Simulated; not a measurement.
# Pb3Yb, PBE: a self-consistent calculation at fixed positions

Program: an electronic-structure code (development build), plane waves with its own PAW datasets. The cell is a known structure type with other elements put in, then strained and with its atoms displaced. It was generated, and needn't be a real material.

## Input

Lengths are in Å, energies in eV and positions fractional. Keys for the starting density, mixing and convergence are left out.

```yaml
crystal:
  lattice:
    - [-0.134042, 3.893055, 4.005912]
    - [3.72167, 0.016484, 3.855386]
    - [3.688706, 3.709566, 0.049448]
  atoms:
    - { symbol: Pb, position: [0.025794, 0.963912, 0.987839] }
    - { symbol: Pb, position: [0.289551, 0.245417, 0.242469] }
    - { symbol: Pb, position: [0.743824, 0.728438, 0.778492] }
    - { symbol: Yb, position: [0.461889, 0.492772, 0.488539] }
kpoints:
  mp_grid: { grid: [4, 4, 4], shift: [0.5, 0.5, 0.5] }
magnetization:
  spin_polarized: false
scf:
  occupations: { method: fermi_dirac }
  lower_state_search: "off"
hamiltonian:
  pseudopotentials: { kind: paw }
  xc: pbe
basis:
  ecutwfc: 420
```

## Result

- Free energy: -49514.4890 eV per cell, -12378.6222 eV per atom (its zero depends on the PAW datasets)
- Energy extrapolated to zero smearing: -49514.4339 eV per cell
- Valence electrons: 66
- k-points at the start of the run: 32
- Spin: not polarised

Electrons near each atom are the smooth valence density's integral over a sphere (radii in Å: Pb 1.40, Yb 1.40). The spheres may overlap, only waves up to 11 Å⁻¹ are summed, and the values aren't ionic charges.

| Atom | Electrons |
|---|---|
| Pb 1 | 12.04 |
| Pb 2 | 12.12 |
| Pb 3 | 12.09 |
| Yb 4 | 22.09 |

Long-wave Fourier components of the smooth valence density, as its integral over the cell times exp(-iG·r), in electrons:

| h k l | d, Å | Re | Im |
|---|---|---|---|
| 1 0 0 | 4.594 | -12.0 | -6.11 |
| 1 1 1 | 4.382 | -6.55 | -5.61 |
| 0 1 0 | 4.364 | -10.7 | 1.30 |
| 0 0 1 | 4.309 | -7.12 | -0.81 |
| 1 1 0 | 3.901 | 8.85 | 6.31 |
| 1 0 1 | 3.787 | 8.57 | 8.05 |
| 0 1 1 | 3.769 | 8.71 | 4.59 |
| 2 1 1 | 2.789 | 33.1 | 6.14 |
| 1 0 -1 | 2.744 | 35.0 | 0.49 |
| 1 -1 0 | 2.731 | 34.6 | -2.02 |
| 1 2 1 | 2.678 | 33.2 | 8.27 |
| 0 1 -1 | 2.650 | 34.2 | 2.43 |
| 1 1 2 | 2.615 | 32.4 | 5.67 |
| 2 1 0 | 2.400 | -2.81 | -8.09 |

This state isn't known to be the ground state.
